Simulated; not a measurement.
# SeNi, PBEsol +U with spin-orbit coupling: a self-consistent calculation at fixed positions

Program: an electronic-structure code (development build), plane waves with its own PAW datasets. The cell is a known structure type with other elements put in, at an estimated volume. It was generated, and needn't be a real material.

## Input

Lengths are in Å, energies in eV and positions fractional. Keys for the starting density, mixing and convergence are left out.

```yaml
crystal:
  lattice:
    - [0.0, 2.57045045, 2.57045045]
    - [2.57045045, 0.0, 2.57045045]
    - [2.57045045, 2.57045045, 0.0]
  atoms:
    - { symbol: Se, position: [0.5, 0.5, 0.5] }
    - { symbol: Ni, position: [0.0, 0.0, 0.0], spin: 2, spin_axis: [-0.57211, -0.59649, -0.56293] }
kpoints:
  mp_grid: { grid: [6, 6, 6], shift: [0.0, 0.0, 0.0] }
magnetization:
  noncollinear: true
  spin_orbit: true
scf:
  occupations: { method: fermi_dirac }
hamiltonian:
  pseudopotentials: { kind: paw_fr }
  xc: pbesol
  hubbard:
    projectors: all-electron-ortho-atomic
    sites: [{ species: Ni, l: d, u_eff: 1.56 }]
basis:
  ecutwfc: 420
```

## Result

- Free energy: -11229.0828 eV per cell, -5614.5414 eV per atom (its zero depends on the PAW datasets)
- Energy extrapolated to zero smearing: -11229.0542 eV per cell
- Valence electrons: 34
- k-points at the start of the run: 112
- Spin: spinor wavefunctions, with every site's spin moment under 0.01 μB

Electrons near each atom are the smooth valence density's integral over a sphere (radii in Å: Se 1.40, Ni 1.38). The spheres may overlap, only waves up to 11 Å⁻¹ are summed, and the values aren't ionic charges.

| Atom | Electrons |
|---|---|
| Se 1 | 15.02 |
| Ni 2 | 17.49 |

Eigenvalues of the Hubbard occupation matrices (spin and orbital together):

- Ni 2 3d: 0.76 0.76 0.76 0.76 0.97 0.97 0.97 0.97 0.97 0.97

Long-wave Fourier components of the smooth valence density, as the integral over the cell of the density times exp(-iG·r), in electrons:

| h k l | d, Å | Re | Im |
|---|---|---|---|
| 0 0 1 | 2.968 | 2.78 | 0.00 |
| 0 1 0 | 2.968 | 2.78 | 0.00 |
| 1 0 0 | 2.968 | 2.78 | 0.00 |
| 1 1 1 | 2.968 | 2.78 | 0.00 |
| 0 1 1 | 2.571 | 22.2 | 0.00 |
| 1 0 1 | 2.571 | 22.2 | 0.00 |
| 1 1 0 | 2.571 | 22.2 | 0.00 |
| 0 1 -1 | 1.818 | 16.7 | 0.00 |
| 1 0 -1 | 1.818 | 16.7 | 0.00 |
| 1 1 2 | 1.818 | 16.7 | 0.00 |
| 1 2 1 | 1.818 | 16.7 | 0.00 |
| 1 -1 0 | 1.818 | 16.7 | 0.00 |
| 2 1 1 | 1.818 | 16.7 | 0.00 |
| 0 1 2 | 1.550 | 2.32 | 0.00 |

This state isn't known to be the ground state.
